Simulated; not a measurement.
# Br2O8As2Co4, PBE +U: a self-consistent calculation at fixed positions

Program: an electronic-structure code (development build), plane waves with its own PAW datasets. The cell is a known structure type with other elements put in, at an estimated volume. It was generated, and needn't be a real material.

## Input

Lengths are in Å, energies in eV and positions fractional. Keys for the starting density, mixing and convergence are left out.

```yaml
crystal:
  lattice:
    - [6.98388367, 0.0, 0.0]
    - [0.0, 6.69255035, 0.0]
    - [-0.09785511, 0.0, 5.0055161]
  atoms:
    - { symbol: Br, position: [0.2414, 0.25, 0.8378] }
    - { symbol: Br, position: [0.7586, 0.75, 0.1622] }
    - { symbol: O, position: [0.4494, 0.75, 0.6683] }
    - { symbol: O, position: [0.5506, 0.25, 0.3317] }
    - { symbol: As, position: [0.2373, 0.75, 0.5088] }
    - { symbol: As, position: [0.7627, 0.25, 0.4912] }
    - { symbol: O, position: [0.0641, 0.75, 0.7567] }
    - { symbol: O, position: [0.9359, 0.25, 0.2433] }
    - { symbol: O, position: [0.1987, 0.5448, 0.3086] }
    - { symbol: O, position: [0.8013, 0.0448, 0.6914] }
    - { symbol: O, position: [0.8013, 0.4552, 0.6914] }
    - { symbol: O, position: [0.1987, 0.9552, 0.3086] }
    - { symbol: Co, position: [0.0, 0.0, 0.0] }
    - { symbol: Co, position: [0.0, 0.5, 0.0] }
    - { symbol: Co, position: [0.2736, 0.25, 0.3535] }
    - { symbol: Co, position: [0.7264, 0.75, 0.6465] }
kpoints:
  mp_grid: { grid: [3, 3, 4], shift: [0.5, 0.5, 0.0] }
magnetization:
  spin_polarized: true
scf:
  occupations: { method: fermi_dirac }
hamiltonian:
  pseudopotentials: { kind: paw }
  xc: pbe
  hubbard:
    projectors: all-electron-ortho-atomic
    sites: [{ species: Co, l: d, u_eff: 1.47 }]
basis:
  ecutwfc: 420
```

## Result

- Free energy: -40314.7923 eV per cell, -2519.6745 eV per atom (its zero depends on the PAW datasets)
- Energy extrapolated to zero smearing: -40314.7917 eV per cell
- Valence electrons: 160
- k-points at the start of the run: 19 (the crystal's symmetry wasn't imposed)
- Spin: collinear
- Total spin moment of the cell: about 6.0 μB

Electrons near each atom are the smooth valence density's integral over a sphere (radii in Å: Br 1.40, O 0.95, As 1.40, Co 1.39). The spheres may overlap, only waves up to 11 Å⁻¹ are summed, and the values aren't ionic charges. The spin moments are the program's own, from other spheres that don't overlap.

| Atom | Electrons | Spin moment, μB |
|---|---|---|
| Br 1 | 6.27 | 0.05 |
| Br 2 | 6.27 | 0.05 |
| O 3 | 5.78 | 0.07 |
| O 4 | 5.78 | 0.07 |
| As 5 | 16.43 | 0.00 |
| As 6 | 16.43 | 0.00 |
| O 7 | 5.75 | 0.04 |
| O 8 | 5.75 | 0.04 |
| O 9 | 5.78 | 0.02 |
| O 10 | 5.78 | 0.09 |
| O 11 | 5.78 | 0.02 |
| O 12 | 5.78 | 0.09 |
| Co 13 | 16.35 | 2.48 |
| Co 14 | 16.35 | -2.46 |
| Co 15 | 16.45 | 2.41 |
| Co 16 | 16.45 | 2.41 |

Long-wave Fourier components of the smooth valence density, as its integral over the cell times exp(-iG·r), in electrons:

| h k l | d, Å | Re | Im |
|---|---|---|---|
| 1 0 0 | 6.982 | 36.5 | 0.00 |
| 0 0 1 | 5.005 | -20.4 | 0.00 |
| 1 1 0 | 4.832 | -1.25 | 0.00 |
| 1 -1 0 | 4.832 | 1.25 | 0.00 |
| 1 0 -1 | 4.106 | 56.7 | 0.00 |
| 1 0 1 | 4.031 | 6.90 | 0.00 |
| 0 1 1 | 4.008 | -30.1 | 0.00 |
| 0 1 -1 | 4.008 | 30.1 | 0.00 |
| 1 1 -1 | 3.500 | -16.4 | 0.00 |
| 1 -1 -1 | 3.500 | 16.4 | 0.00 |
| 2 0 0 | 3.491 | -27.9 | 0.00 |
| 1 1 1 | 3.453 | -7.92 | 0.00 |
| 1 -1 1 | 3.453 | 7.92 | 0.00 |
| 0 2 0 | 3.346 | -30.6 | 0.00 |

This state isn't known to be the ground state.
